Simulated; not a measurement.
# MgCo3P3, r2SCAN: a self-consistent calculation at fixed positions

Program: an electronic-structure code (development build), plane waves with its own PAW datasets. The system is an isolated atom, molecule or cluster in a periodic box.

## Input

Lengths are in Å, energies in eV and positions fractional. Keys for the starting density, mixing and convergence are left out.

```yaml
crystal:
  lattice:
    - [12.254332, 0.0, 0.0]
    - [0.0, 14.051943, 0.0]
    - [0.0, 0.0, 13.883409]
  atoms:
    - { symbol: Mg, position: [0.593704404, 0.460708253, 0.466481643] }
    - { symbol: Co, position: [0.406295596, 0.419748997, 0.363583159] }
    - { symbol: P, position: [0.460059107, 0.563297638, 0.358620931] }
    - { symbol: P, position: [0.421927509, 0.354319745, 0.499467174] }
    - { symbol: Co, position: [0.477430159, 0.423803026, 0.641379069] }
    - { symbol: Co, position: [0.51283676, 0.645680255, 0.473745277] }
    - { symbol: P, position: [0.517580711, 0.57322884, 0.610364563] }
kpoints:
  mp_grid: { grid: [1, 1, 1], shift: [0.0, 0.0, 0.0] }
magnetization:
  spin_polarized: false
scf:
  occupations: { method: gaussian, width: 0.0156 }
  lower_state_search: "off"
hamiltonian:
  pseudopotentials: { kind: paw }
  xc: r2scan
basis:
  ecutwfc: 500
```

## Result

- Free energy: -19588.4490 eV per cell, -2798.3499 eV per atom (its zero depends on the PAW datasets)
- Energy extrapolated to zero smearing: -19588.4490 eV per cell
- Valence electrons: 76
- k-points at the start of the run: 1
- Spin: not polarised

Electrons near each atom are the smooth valence density's integral over a sphere (radii in Å: Mg 1.40, Co 1.39, P 1.39). The spheres may overlap, only waves up to 11 Å⁻¹ are summed, and the values aren't ionic charges.

| Atom | Electrons |
|---|---|
| Mg 1 | 8.82 |
| Co 2 | 16.69 |
| P 3 | 4.70 |
| P 4 | 4.49 |
| Co 5 | 16.40 |
| Co 6 | 16.69 |
| P 7 | 4.49 |

Long-wave Fourier components of the smooth valence density, as its integral over the cell times exp(-iG·r), in electrons:

| h k l | d, Å | Re | Im |
|---|---|---|---|
| 0 1 0 | 14.052 | -60.7 | -4.57 |
| 0 0 1 | 13.883 | -59.0 | -5.07 |
| 1 0 0 | 12.254 | -68.4 | -7.91 |
| 0 1 1 | 9.876 | 47.8 | 4.16 |
| 0 1 -1 | 9.876 | 44.6 | -3.37 |
| 1 1 0 | 9.236 | 47.7 | 8.60 |
| 1 -1 0 | 9.236 | 61.1 | 3.67 |
| 1 0 1 | 9.187 | 48.1 | 6.32 |
| 1 0 -1 | 9.187 | 58.1 | 1.05 |
| 1 1 1 | 7.690 | -34.7 | -1.07 |
| 1 1 -1 | 7.690 | -38.3 | -1.52 |
| 1 -1 1 | 7.690 | -39.5 | -7.23 |
| 1 -1 -1 | 7.690 | -52.9 | -0.17 |
| 0 2 0 | 7.026 | 26.1 | 12.7 |

This state isn't known to be the ground state.
